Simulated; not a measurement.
# CrS, a composed functional: a self-consistent calculation at fixed positions

Program: an electronic-structure code (development build), plane waves with its own PAW datasets. The cell is a known structure type with other elements put in, at an estimated volume. It was generated, and needn't be a real material.

## Input

Lengths are in Å, energies in eV and positions fractional. Keys for the starting density, mixing and convergence are left out.

```yaml
crystal:
  lattice:
    - [0.0, 2.520727, 2.520727]
    - [2.520727, 0.0, 2.520727]
    - [2.520727, 2.520727, 0.0]
  atoms:
    - { symbol: Cr, position: [0.0, 0.0, 0.0], spin: 3.0 }
    - { symbol: S, position: [0.5, 0.5, 0.5] }
kpoints:
  mp_grid: { grid: [4, 4, 4], shift: [0, 0, 0] }
magnetization:
  spin_polarized: true
scf:
  occupations: { method: fermi_dirac }
hamiltonian:
  pseudopotentials: { kind: paw }
  xc: { preset: r2scan0, exx: 0.101 }
basis:
  ecutwfc: 500
```

## Result

The hybrid ran on the mesh above. Its free energy and density were then corrected to a 6×6×6 mesh, by adding the change that an r2SCAN run showed between the two meshes.

- Free energy: -4289.5555 eV per cell, -2144.7777 eV per atom (its zero depends on the PAW datasets)
- Valence electrons: 20
- k-points at the start of the run: 8
- Spin: collinear
- Total spin moment of the cell: about 4.0 μB

Electrons near each atom are the smooth valence density's integral over a sphere (radii in Å: Cr 1.40, S 1.32). The spheres may overlap, only waves up to 11 Å⁻¹ are summed, and the values aren't ionic charges. The spin moments are the program's own, from other spheres that don't overlap.

| Atom | Electrons | Spin moment, μB |
|---|---|---|
| Cr 1 | 13.15 | 3.54 |
| S 2 | 5.56 | -0.06 |

Long-wave Fourier components of the smooth valence density, as the integral over the cell of the density times exp(-iG·r), in electrons:

| h k l | d, Å | Re | Im |
|---|---|---|---|
| 0 0 1 | 2.911 | 6.69 | 0.00 |
| 0 1 0 | 2.911 | 6.69 | 0.00 |
| 1 0 0 | 2.911 | 6.69 | 0.00 |
| 1 1 1 | 2.911 | 6.69 | 0.00 |
| 0 1 1 | 2.521 | 10.1 | 0.00 |
| 1 0 1 | 2.521 | 10.1 | 0.00 |
| 1 1 0 | 2.521 | 10.1 | 0.00 |
| 0 1 -1 | 1.782 | 6.25 | 0.00 |
| 1 0 -1 | 1.782 | 6.25 | 0.00 |
| 1 1 2 | 1.782 | 6.25 | 0.00 |
| 1 2 1 | 1.782 | 6.25 | 0.00 |
| 1 -1 0 | 1.782 | 6.25 | 0.00 |
| 2 1 1 | 1.782 | 6.25 | 0.00 |
| 0 1 2 | 1.520 | 4.71 | 0.00 |

This state isn't known to be the ground state. The atoms' spin moments are those before the correction to the finer mesh. A hybrid can settle in a wrong state on a partly filled d or f shell, so these values are doubtful.
